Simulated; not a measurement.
# H2Sm2Ti, r2SCAN: a self-consistent calculation at fixed positions

Program: an electronic-structure code (development build), plane waves with its own PAW datasets. The cell is a known structure type with other elements put in, at an estimated volume. It was generated, and needn't be a real material.

## Input

Lengths are in Å, energies in eV and positions fractional. Keys for the starting density, mixing and convergence are left out.

```yaml
crystal:
  lattice:
    - [1.908835, 3.306197, 0.0]
    - [-1.908835, 3.306197, 0.0]
    - [0.0, 0.0, 6.26319]
  atoms:
    - { symbol: H, position: [0.3333, 0.3334, 0.607] }
    - { symbol: H, position: [0.6667, 0.6666, 0.393] }
    - { symbol: Sm, position: [0.3333, 0.3334, 0.2265] }
    - { symbol: Sm, position: [0.6667, 0.6666, 0.7735] }
    - { symbol: Ti, position: [0.0, 0.0, 0.0] }
kpoints:
  mp_grid: { grid: [5, 5, 3], shift: [0.0, 0.0, 0.5] }
magnetization:
  spin_polarized: false
scf:
  occupations: { method: fermi_dirac }
  lower_state_search: "off"
hamiltonian:
  pseudopotentials: { kind: paw }
  xc: r2scan
basis:
  ecutwfc: 500
```

## Result

- Free energy: -19040.0374 eV per cell, -3808.0075 eV per atom (its zero depends on the PAW datasets)
- Energy extrapolated to zero smearing: -19039.8913 eV per cell
- Valence electrons: 46
- k-points at the start of the run: 24
- Spin: not polarised

Electrons near each atom are the smooth valence density's integral over a sphere (radii in Å: H 0.66, Sm 1.40, Ti 1.40). The spheres may overlap, only waves up to 11 Å⁻¹ are summed, and the values aren't ionic charges.

| Atom | Electrons |
|---|---|
| H 1 | 0.64 |
| H 2 | 0.64 |
| Sm 3 | 13.97 |
| Sm 4 | 13.97 |
| Ti 5 | 11.42 |

Long-wave Fourier components of the smooth valence density, as its integral over the cell times exp(-iG·r), in electrons:

| h k l | d, Å | Re | Im |
|---|---|---|---|
| 0 0 1 | 6.263 | 13.1 | 0.00 |
| 0 1 0 | 3.306 | -2.44 | 0.00 |
| 1 0 0 | 3.306 | -2.43 | 0.00 |
| 1 1 0 | 3.306 | -2.43 | 0.00 |
| 0 0 2 | 3.132 | -9.18 | 0.00 |
| 0 1 1 | 2.924 | -7.13 | 0.00 |
| 0 1 -1 | 2.924 | 20.0 | 0.00 |
| 1 0 1 | 2.924 | -7.13 | 0.00 |
| 1 0 -1 | 2.924 | 20.0 | 0.00 |
| 1 1 1 | 2.924 | 20.0 | 0.00 |
| 1 1 -1 | 2.924 | -7.13 | 0.00 |
| 0 1 2 | 2.274 | 7.34 | 0.00 |
| 0 1 -2 | 2.274 | 15.6 | 0.00 |
| 1 0 2 | 2.274 | 7.33 | 0.00 |

A later search on this cell and these settings reached a state 17 meV per atom lower, so the state above isn't the ground state.
